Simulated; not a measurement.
# Sc4Pt6Si4, a composed functional: a self-consistent calculation at fixed positions

Program: an electronic-structure code (development build), plane waves with its own PAW datasets. The cell matches entry 1563572 of the Crystallography Open Database, at 0.994 times its volume per atom.

## Input

Lengths are in Å, energies in eV and positions fractional. Keys for the starting density, mixing and convergence are left out.

```yaml
crystal:
  lattice:
    - [6.336315, 0.0, 0.0]
    - [0.0, 8.663231, 0.0]
    - [0.0, 0.0, 4.02447]
  atoms:
    - { symbol: Sc, position: [0.391, 0.16984, 0.0] }
    - { symbol: Sc, position: [0.609, 0.83016, 0.0] }
    - { symbol: Sc, position: [0.891, 0.33016, 0.0] }
    - { symbol: Sc, position: [0.109, 0.66984, 0.0] }
    - { symbol: Pt, position: [0.19141, 0.41333, 0.5] }
    - { symbol: Pt, position: [0.80859, 0.58667, 0.5] }
    - { symbol: Pt, position: [0.69141, 0.08667, 0.5] }
    - { symbol: Pt, position: [0.30859, 0.91333, 0.5] }
    - { symbol: Pt, position: [0.0, 0.0, 0.0] }
    - { symbol: Pt, position: [0.5, 0.5, 0.0] }
    - { symbol: Si, position: [0.0753, 0.1501, 0.5] }
    - { symbol: Si, position: [0.9247, 0.8499, 0.5] }
    - { symbol: Si, position: [0.5753, 0.3499, 0.5] }
    - { symbol: Si, position: [0.4247, 0.6501, 0.5] }
kpoints:
  mp_grid: { grid: [3, 2, 5], shift: [0.0, 0.5, 0.5] }
magnetization:
  spin_polarized: false
scf:
  occupations: { method: fermi_dirac }
  lower_state_search: "off"
hamiltonian:
  pseudopotentials: { kind: paw }
  xc:
    exchange: { pbe: { weight: 1.0, kappa: 1.193, mu: 0.1563 } }
    correlation: pbesol
basis:
  ecutwfc: 420
```

## Result

- Free energy: -85677.8593 eV per cell, -6119.8471 eV per atom (its zero depends on the PAW datasets)
- Energy extrapolated to zero smearing: -85677.8114 eV per cell
- Valence electrons: 168
- k-points at the start of the run: 6
- Spin: not polarised

Electrons near each atom are the smooth valence density's integral over a sphere (radii in Å: Sc 1.40, Pt 1.40, Si 1.40). The spheres may overlap, only waves up to 11 Å⁻¹ are summed, and the values aren't ionic charges.

| Atom | Electrons |
|---|---|
| Sc 1 | 9.64 |
| Sc 2 | 9.64 |
| Sc 3 | 9.64 |
| Sc 4 | 9.64 |
| Pt 5 | 17.21 |
| Pt 6 | 17.21 |
| Pt 7 | 17.21 |
| Pt 8 | 17.21 |
| Pt 9 | 17.36 |
| Pt 10 | 17.36 |
| Si 11 | 4.01 |
| Si 12 | 4.01 |
| Si 13 | 4.01 |
| Si 14 | 4.01 |

Long-wave Fourier components of the smooth valence density, as its integral over the cell times exp(-iG·r), in electrons:

| h k l | d, Å | Re | Im |
|---|---|---|---|
| 1 1 0 | 5.114 | 3.67 | 0.00 |
| 1 -1 0 | 5.114 | 3.67 | 0.00 |
| 0 2 0 | 4.332 | 33.7 | 0.00 |
| 0 0 1 | 4.024 | -3.57 | 0.00 |
| 1 2 0 | 3.576 | 23.1 | 0.00 |
| 1 -2 0 | 3.576 | -23.1 | 0.00 |
| 2 0 0 | 3.168 | -2.75 | 0.00 |
| 1 1 1 | 3.163 | 24.5 | 0.00 |
| 1 1 -1 | 3.163 | 24.5 | 0.00 |
| 1 -1 1 | 3.163 | 24.5 | 0.00 |
| 1 -1 -1 | 3.163 | 24.5 | 0.00 |
| 2 1 0 | 2.975 | 3.61 | 0.00 |
| 2 -1 0 | 2.975 | -3.61 | 0.00 |
| 0 2 1 | 2.948 | -10.3 | 0.00 |

This state isn't known to be the ground state.
